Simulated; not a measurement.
# Cu2FeSnS4, PBE +U: a self-consistent calculation at fixed positions

Program: an electronic-structure code (development build), plane waves with its own PAW datasets. The cell is strained, with displaced atoms. It was generated, and needn't be a real material.

## Input

Lengths are in Å, energies in eV and positions fractional. Keys for the starting density, mixing and convergence are left out.

```yaml
crystal:
  lattice:
    - [-0.066558, 5.402813, 0.049269]
    - [5.493418, -0.066558, 0.0082]
    - [2.70536, 2.61964, -5.284521]
  atoms:
    - { symbol: Cu, position: [0.749385, 0.242037, 0.521065] }
    - { symbol: Cu, position: [0.247602, 0.730471, 0.537284] }
    - { symbol: Fe, position: [0.998296, 0.987158, 0.969097] }
    - { symbol: Sn, position: [0.491141, 0.485068, 0.984822] }
    - { symbol: S, position: [0.623401, 0.597234, 0.281994] }
    - { symbol: S, position: [0.351208, 0.862716, 0.723874] }
    - { symbol: S, position: [0.112998, 0.102906, 0.26119] }
    - { symbol: S, position: [0.912565, 0.363548, 0.728166] }
kpoints:
  mp_grid: { grid: [4, 4, 4], shift: [0.5, 0.5, 0.5] }
magnetization:
  spin_polarized: true
scf:
  occupations: { method: gaussian, width: 0.0125 }
hamiltonian:
  pseudopotentials: { kind: paw }
  xc: pbe
  hubbard:
    projectors: all-electron-ortho-atomic
    sites:
      - { species: Cu, l: d, u: 7.75, j: 0.86 }
      - { species: Fe, l: d, u: 2.17, j: 0.69 }
    double_counting: amf
basis:
  ecutwfc: 420
```

## Result

- Free energy: -27365.2689 eV per cell, -3420.6586 eV per atom (its zero depends on the PAW datasets)
- Energy extrapolated to zero smearing: -27365.2689 eV per cell
- Valence electrons: 92
- k-points at the start of the run: 32
- Spin: collinear
- Total spin moment of the cell: about 0.0 μB

Electrons near each atom are the smooth valence density's integral over a sphere (radii in Å: Cu 1.40, Fe 1.40, Sn 1.40, S 1.32). The spheres may overlap, only waves up to 11 Å⁻¹ are summed, and the values aren't ionic charges. The spin moments are the program's own, from other spheres that don't overlap.

| Atom | Electrons | Spin moment, μB |
|---|---|---|
| Cu 1 | 18.78 | -0.01 |
| Cu 2 | 19.26 | 0.00 |
| Fe 3 | 15.49 | 0.01 |
| Sn 4 | 12.30 | 0.00 |
| S 5 | 5.39 | 0.00 |
| S 6 | 5.91 | 0.00 |
| S 7 | 5.41 | -0.01 |
| S 8 | 5.61 | 0.00 |

Long-wave Fourier components of the smooth valence density, as the integral over the cell of the density times exp(-iG·r), in electrons:

| h k l | d, Å | Re | Im |
|---|---|---|---|
| 0 0 1 | 5.313 | -11.4 | 10.0 |
| 0 1 0 | 4.886 | 1.53 | -0.15 |
| 0 1 1 | 4.872 | 2.27 | 1.36 |
| 1 0 0 | 4.851 | 4.42 | -1.48 |
| 1 0 1 | 4.779 | 5.93 | 1.63 |
| 1 -1 0 | 3.899 | -9.39 | 1.22 |
| 1 1 1 | 3.805 | -10.5 | 9.53 |
| 1 -1 -1 | 3.160 | 50.6 | 10.2 |
| 1 -1 1 | 3.127 | 47.2 | -16.7 |
| 1 1 0 | 3.116 | 50.5 | -5.94 |
| 1 1 2 | 3.071 | 44.9 | 10.6 |
| 1 0 -1 | 2.987 | 0.86 | -2.70 |
| 0 1 -1 | 2.981 | 6.01 | -0.83 |
| 0 1 2 | 2.972 | 3.90 | 1.87 |

This state isn't known to be the ground state.
